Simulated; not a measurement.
# Co3P2, r2SCAN: a self-consistent calculation at fixed positions

Program: an electronic-structure code (development build), plane waves with its own PAW datasets. The system is an isolated atom, molecule or cluster in a periodic box.

## Input

Lengths are in Å, energies in eV and positions fractional. Keys for the starting density, mixing and convergence are left out.

```yaml
crystal:
  lattice:
    - [12.863324, 0.0, 0.0]
    - [0.0, 13.19966, 0.0]
    - [0.0, 0.0, 14.867294]
  atoms:
    - { symbol: Co, position: [0.493749373, 0.542432506, 0.363472779], spin: 3 }
    - { symbol: P, position: [0.579901985, 0.409393635, 0.379573064] }
    - { symbol: P, position: [0.512606055, 0.590606365, 0.516578448] }
    - { symbol: Co, position: [0.463702321, 0.421310105, 0.495960483], spin: 3 }
    - { symbol: Co, position: [0.420098015, 0.54635969, 0.636527221], spin: 3 }
kpoints:
  mp_grid: { grid: [1, 1, 1], shift: [0.0, 0.0, 0.0] }
magnetization:
  spin_polarized: true
scf:
  occupations: { method: fermi_dirac }
hamiltonian:
  pseudopotentials: { kind: paw }
  xc: r2scan
basis:
  ecutwfc: 500
```

## Result

- Free energy: -16903.6545 eV per cell, -3380.7309 eV per atom (its zero depends on the PAW datasets)
- Energy extrapolated to zero smearing: -16903.6493 eV per cell
- Valence electrons: 61
- k-points at the start of the run: 1
- Spin: collinear
- Total spin moment of the cell: about 7.0 μB

Electrons near each atom are the smooth valence density's integral over a sphere (radii in Å: Co 1.39, P 1.39). The spheres may overlap, only waves up to 11 Å⁻¹ are summed, and the values aren't ionic charges. The spin moments are the program's own, from other spheres that don't overlap.

| Atom | Electrons | Spin moment, μB |
|---|---|---|
| Co 1 | 16.37 | 1.93 |
| P 2 | 4.44 | 0.09 |
| P 3 | 4.40 | 0.06 |
| Co 4 | 16.23 | 2.03 |
| Co 5 | 16.06 | 1.93 |

Long-wave Fourier components of the smooth valence density, as its integral over the cell times exp(-iG·r), in electrons:

| h k l | d, Å | Re | Im |
|---|---|---|---|
| 0 0 1 | 14.867 | -47.0 | -3.36 |
| 0 1 0 | 13.200 | -54.7 | 1.19 |
| 1 0 0 | 12.863 | -56.3 | -9.52 |
| 0 1 1 | 9.871 | 39.3 | 3.93 |
| 0 1 -1 | 9.871 | 44.4 | -1.66 |
| 1 0 1 | 9.728 | 50.3 | 11.5 |
| 1 0 -1 | 9.728 | 36.8 | 2.98 |
| 1 1 0 | 9.212 | 52.2 | 7.98 |
| 1 -1 0 | 9.212 | 48.8 | 10.2 |
| 1 1 1 | 7.831 | -43.7 | -10.9 |
| 1 1 -1 | 7.831 | -34.9 | -5.02 |
| 1 -1 1 | 7.831 | -46.2 | -10.2 |
| 1 -1 -1 | 7.831 | -30.3 | -1.20 |
| 0 0 2 | 7.434 | 16.1 | 4.23 |

This state isn't known to be the ground state.
